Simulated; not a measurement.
# Ni2LiGe, r2SCAN: a self-consistent calculation at fixed positions

Program: an electronic-structure code (development build), plane waves with its own PAW datasets. The cell is a known structure type with other elements put in, at an estimated volume. It was generated, and needn't be a real material.

## Input

Lengths are in Å, energies in eV and positions fractional. Keys for the starting density, mixing and convergence are left out.

```yaml
crystal:
  lattice:
    - [0.0, 2.848901, 2.848901]
    - [2.848901, 0.0, 2.848901]
    - [2.848901, 2.848901, 0.0]
  atoms:
    - { symbol: Ni, position: [0.25, 0.25, 0.25] }
    - { symbol: Ni, position: [0.75, 0.75, 0.75] }
    - { symbol: Li, position: [0.5, 0.5, 0.5] }
    - { symbol: Ge, position: [0.0, 0.0, 0.0] }
kpoints:
  mp_grid: { grid: [6, 6, 6], shift: [0.0, 0.0, 0.0] }
magnetization:
  spin_polarized: false
scf:
  occupations: { method: gaussian, width: 0.1869 }
  lower_state_search: "off"
hamiltonian:
  pseudopotentials: { kind: paw }
  xc: r2scan
basis:
  ecutwfc: 500
```

## Result

- Free energy: -16199.9254 eV per cell, -4049.9814 eV per atom (its zero depends on the PAW datasets)
- Energy extrapolated to zero smearing: -16199.9071 eV per cell
- Valence electrons: 53
- k-points at the start of the run: 16
- Spin: not polarised

Electrons near each atom are the smooth valence density's integral over a sphere (radii in Å: Ni 1.38, Li 1.40, Ge 1.40). The spheres may overlap, only waves up to 11 Å⁻¹ are summed, and the values aren't ionic charges.

| Atom | Electrons |
|---|---|
| Ni 1 | 17.71 |
| Ni 2 | 17.71 |
| Li 3 | 3.29 |
| Ge 4 | 13.32 |

Long-wave Fourier components of the smooth valence density, as its integral over the cell times exp(-iG·r), in electrons:

| h k l | d, Å | Re | Im |
|---|---|---|---|
| 0 0 1 | 3.290 | 8.16 | 0.00 |
| 0 1 0 | 3.290 | 8.16 | 0.00 |
| 1 0 0 | 3.290 | 8.16 | 0.00 |
| 1 1 1 | 3.290 | 8.16 | 0.00 |
| 0 1 1 | 2.849 | -15.4 | 0.00 |
| 1 0 1 | 2.849 | -15.4 | 0.00 |
| 1 1 0 | 2.849 | -15.4 | 0.00 |
| 1 2 1 | 2.014 | 29.9 | 0.00 |
| 2 1 1 | 2.014 | 29.9 | 0.00 |
| 0 1 -1 | 2.014 | 29.9 | 0.00 |
| 1 0 -1 | 2.014 | 29.9 | 0.00 |
| 1 1 2 | 2.014 | 29.9 | 0.00 |
| 1 -1 0 | 2.014 | 29.9 | 0.00 |
| 0 1 2 | 1.718 | 5.01 | 0.00 |

This state isn't known to be the ground state.
